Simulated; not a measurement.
# Fe2C2O6, PBE +U: a self-consistent calculation at fixed positions

Program: an electronic-structure code (development build), plane waves with its own PAW datasets. The cell matches entry 9015997 of the Crystallography Open Database, at 0.973 times its volume per atom.

## Input

Lengths are in Å, energies in eV and positions fractional. Keys for the starting density, mixing and convergence are left out.

```yaml
crystal:
  lattice:
    - [2.16379223, 1.24926175, 4.20834052]
    - [-2.16379223, 1.24926175, 4.20834052]
    - [0.0, -2.49853341, 4.20834052]
  atoms:
    - { symbol: Fe, position: [0.0, 0.0, 0.0] }
    - { symbol: Fe, position: [0.5, 0.5, 0.5] }
    - { symbol: C, position: [0.25, 0.25, 0.25] }
    - { symbol: C, position: [0.75, 0.75, 0.75] }
    - { symbol: O, position: [0.5385, 0.9615, 0.25] }
    - { symbol: O, position: [0.25, 0.5385, 0.9615] }
    - { symbol: O, position: [0.9615, 0.25, 0.5385] }
    - { symbol: O, position: [0.4615, 0.0385, 0.75] }
    - { symbol: O, position: [0.75, 0.4615, 0.0385] }
    - { symbol: O, position: [0.0385, 0.75, 0.4615] }
kpoints:
  mp_grid: { grid: [5, 5, 5], shift: [0.5, 0.5, 0.5] }
magnetization:
  spin_polarized: true
scf:
  occupations: { method: fermi_dirac }
hamiltonian:
  pseudopotentials: { kind: paw }
  xc: pbe
  hubbard:
    projectors: all-electron-ortho-atomic
    sites: [{ species: Fe, l: d, u_eff: 2.13 }]
basis:
  ecutwfc: 420
```

## Result

- Free energy: -12858.5307 eV per cell, -1285.8531 eV per atom (its zero depends on the PAW datasets)
- Energy extrapolated to zero smearing: -12858.5306 eV per cell
- Valence electrons: 76
- k-points at the start of the run: 19
- Spin: collinear, with every site's spin moment under 0.01 μB

Electrons near each atom are the smooth valence density's integral over a sphere (radii in Å: Fe 1.40, C 1.06, O 0.95). The spheres may overlap, only waves up to 11 Å⁻¹ are summed, and the values aren't ionic charges.

| Atom | Electrons |
|---|---|
| Fe 1 | 17.57 |
| Fe 2 | 17.57 |
| C 3 | 6.49 |
| C 4 | 6.49 |
| O 5 | 6.17 |
| O 6 | 6.17 |
| O 7 | 6.17 |
| O 8 | 6.17 |
| O 9 | 6.17 |
| O 10 | 6.17 |

Long-wave Fourier components of the smooth valence density, as its integral over the cell times exp(-iG·r), in electrons:

| h k l | d, Å | Re | Im |
|---|---|---|---|
| 0 1 1 | 3.223 | 14.6 | 0.00 |
| 1 0 1 | 3.223 | 14.6 | 0.00 |
| 1 1 0 | 3.223 | 14.6 | 0.00 |
| 1 1 2 | 2.414 | 26.9 | 0.00 |
| 1 2 1 | 2.414 | 26.9 | 0.00 |
| 2 1 1 | 2.414 | 26.9 | 0.00 |
| 0 1 -1 | 2.164 | 11.6 | 0.00 |
| 1 0 -1 | 2.164 | 11.6 | 0.00 |
| 1 -1 0 | 2.164 | 11.6 | 0.00 |
| 2 2 2 | 2.104 | -4.26 | 0.00 |
| 0 1 2 | 1.924 | -13.9 | 0.00 |
| 1 0 2 | 1.924 | 13.9 | 0.00 |
| 0 2 1 | 1.924 | 13.9 | 0.00 |
| 1 2 0 | 1.924 | -13.9 | 0.00 |

This state isn't known to be the ground state.
